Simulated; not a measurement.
# O3PbTi, PBE with spin-orbit coupling: a self-consistent calculation at fixed positions

Program: an electronic-structure code (development build), plane waves with its own PAW datasets. The cell is strained, with displaced atoms. It was generated, and needn't be a real material.

## Input

Lengths are in Å, energies in eV and positions fractional. Keys for the starting density, mixing and convergence are left out.

```yaml
crystal:
  lattice:
    - [3.96364392, -0.01572978, -0.01074807]
    - [-0.01572978, 4.05337157, 0.01075692]
    - [-0.01138378, 0.01139315, 4.28429567]
  atoms:
    - { symbol: O, position: [0.50533012, 0.99656417, 0.61358734] }
    - { symbol: O, position: [0.99799759, 0.50501133, 0.61489712] }
    - { symbol: O, position: [0.48854727, 0.49685318, 0.13482212] }
    - { symbol: Pb, position: [0.00658076, 0.00144835, 0.00336411] }
    - { symbol: Ti, position: [0.49553705, 0.48461214, 0.52041263] }
kpoints:
  mp_grid: { grid: [5, 5, 4], shift: [0.0, 0.0, 0.5] }
magnetization:
  noncollinear: true
  spin_orbit: true
scf:
  occupations: { method: fermi_dirac, width: 0.0642 }
hamiltonian:
  pseudopotentials: { kind: paw_fr }
  xc: pbe
basis:
  ecutwfc: 420
```

## Result

- Free energy: -16150.6787 eV per cell, -3230.1357 eV per atom (its zero depends on the PAW datasets)
- Energy extrapolated to zero smearing: -16150.6787 eV per cell
- Valence electrons: 44
- k-points at the start of the run: 50
- Spin: spinor wavefunctions, with every site's spin moment under 0.01 μB

Electrons near each atom are the smooth valence density's integral over a sphere (radii in Å: O 0.95, Pb 1.40, Ti 1.40). The spheres may overlap, only waves up to 11 Å⁻¹ are summed, and the values aren't ionic charges.

| Atom | Electrons |
|---|---|
| O 1 | 5.63 |
| O 2 | 5.65 |
| O 3 | 5.75 |
| Pb 4 | 11.78 |
| Ti 5 | 12.13 |

Long-wave Fourier components of the smooth valence density, as the integral over the cell of the density times exp(-iG·r), in electrons:

| h k l | d, Å | Re | Im |
|---|---|---|---|
| 0 0 1 | 4.284 | -3.55 | 3.90 |
| 0 1 0 | 4.053 | -4.30 | -0.76 |
| 1 0 0 | 3.963 | -4.32 | -0.76 |
| 0 1 1 | 2.952 | 11.2 | 2.63 |
| 0 1 -1 | 2.937 | 11.4 | -1.87 |
| 1 0 -1 | 2.917 | 11.7 | -2.75 |
| 1 0 1 | 2.902 | 10.9 | 1.81 |
| 1 -1 0 | 2.845 | 9.54 | -0.43 |
| 1 1 0 | 2.823 | 9.40 | 1.04 |
| 1 -1 -1 | 2.378 | 7.73 | 7.45 |
| 1 -1 1 | 2.362 | 8.00 | -6.76 |
| 1 1 -1 | 2.357 | 7.75 | 6.19 |
| 1 1 1 | 2.357 | 7.90 | -7.93 |
| 0 0 2 | 2.142 | 10.3 | -11.4 |

This state isn't known to be the ground state.
